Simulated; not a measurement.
# Ta2O5, PBE with spin-orbit coupling: a self-consistent calculation at fixed positions

Program: an electronic-structure code (development build), plane waves with its own PAW datasets. The cell is strained, with displaced atoms. It was generated, and needn't be a real material.

## Input

Lengths are in Å, energies in eV and positions fractional. Keys for the starting density, mixing and convergence are left out.

```yaml
crystal:
  lattice:
    - [2.45121191, 2.36499669, 0.06313143]
    - [2.46231374, -2.37734145, 0.06079581]
    - [1.58728848, -0.00708305, -5.51093138]
  atoms:
    - { symbol: Ta, position: [0.22883682, 0.20712682, 0.75163467] }
    - { symbol: Ta, position: [0.80208159, 0.80794676, 0.25198253] }
    - { symbol: O, position: [0.35921702, 0.05158058, 0.05485203] }
    - { symbol: O, position: [0.98071536, 0.65937427, 0.93193185] }
    - { symbol: O, position: [0.76696652, 0.37484548, 0.6998671] }
    - { symbol: O, position: [0.62930029, 0.25253344, 0.31237634] }
    - { symbol: O, position: [0.23982893, 0.79203156, 0.50633919] }
kpoints:
  mp_grid: { grid: [5, 5, 3], shift: [0.0, 0.0, 0.5] }
magnetization:
  noncollinear: true
  spin_orbit: true
scf:
  occupations: { method: fermi_dirac }
hamiltonian:
  pseudopotentials: { kind: paw_fr }
  xc: pbe
basis:
  ecutwfc: 420
```

## Result

- Free energy: -22746.7128 eV per cell, -3249.5304 eV per atom (its zero depends on the PAW datasets)
- Energy extrapolated to zero smearing: -22746.7103 eV per cell
- Valence electrons: 56
- k-points at the start of the run: 38
- Spin: spinor wavefunctions, with every site's spin moment under 0.01 μB

Electrons near each atom are the smooth valence density's integral over a sphere (radii in Å: Ta 1.40, O 0.95). The spheres may overlap, only waves up to 11 Å⁻¹ are summed, and the values aren't ionic charges.

| Atom | Electrons |
|---|---|
| Ta 1 | 12.67 |
| Ta 2 | 12.37 |
| O 3 | 5.93 |
| O 4 | 5.88 |
| O 5 | 6.08 |
| O 6 | 6.08 |
| O 7 | 5.80 |

Long-wave Fourier components of the smooth valence density, as its integral over the cell times exp(-iG·r), in electrons:

| h k l | d, Å | Re | Im |
|---|---|---|---|
| 0 0 1 | 5.549 | 0.92 | 0.84 |
| 0 1 0 | 3.365 | 4.27 | -1.31 |
| 1 0 0 | 3.351 | 2.53 | 0.04 |
| 0 1 1 | 3.138 | 11.1 | -5.75 |
| 1 0 1 | 3.123 | 12.7 | 3.91 |
| 0 0 2 | 2.775 | -7.88 | 0.92 |
| 0 1 -1 | 2.673 | -6.10 | 5.86 |
| 1 0 -1 | 2.667 | -6.68 | -5.68 |
| 1 1 1 | 2.418 | -2.56 | 0.61 |
| 1 1 0 | 2.378 | -4.71 | 0.93 |
| 1 -1 0 | 2.371 | -2.69 | -13.6 |
| 0 1 2 | 2.359 | -0.23 | 7.66 |
| 1 0 2 | 2.351 | -2.07 | -8.29 |
| 1 -1 -1 | 2.181 | 1.75 | -2.67 |

This state isn't known to be the ground state.
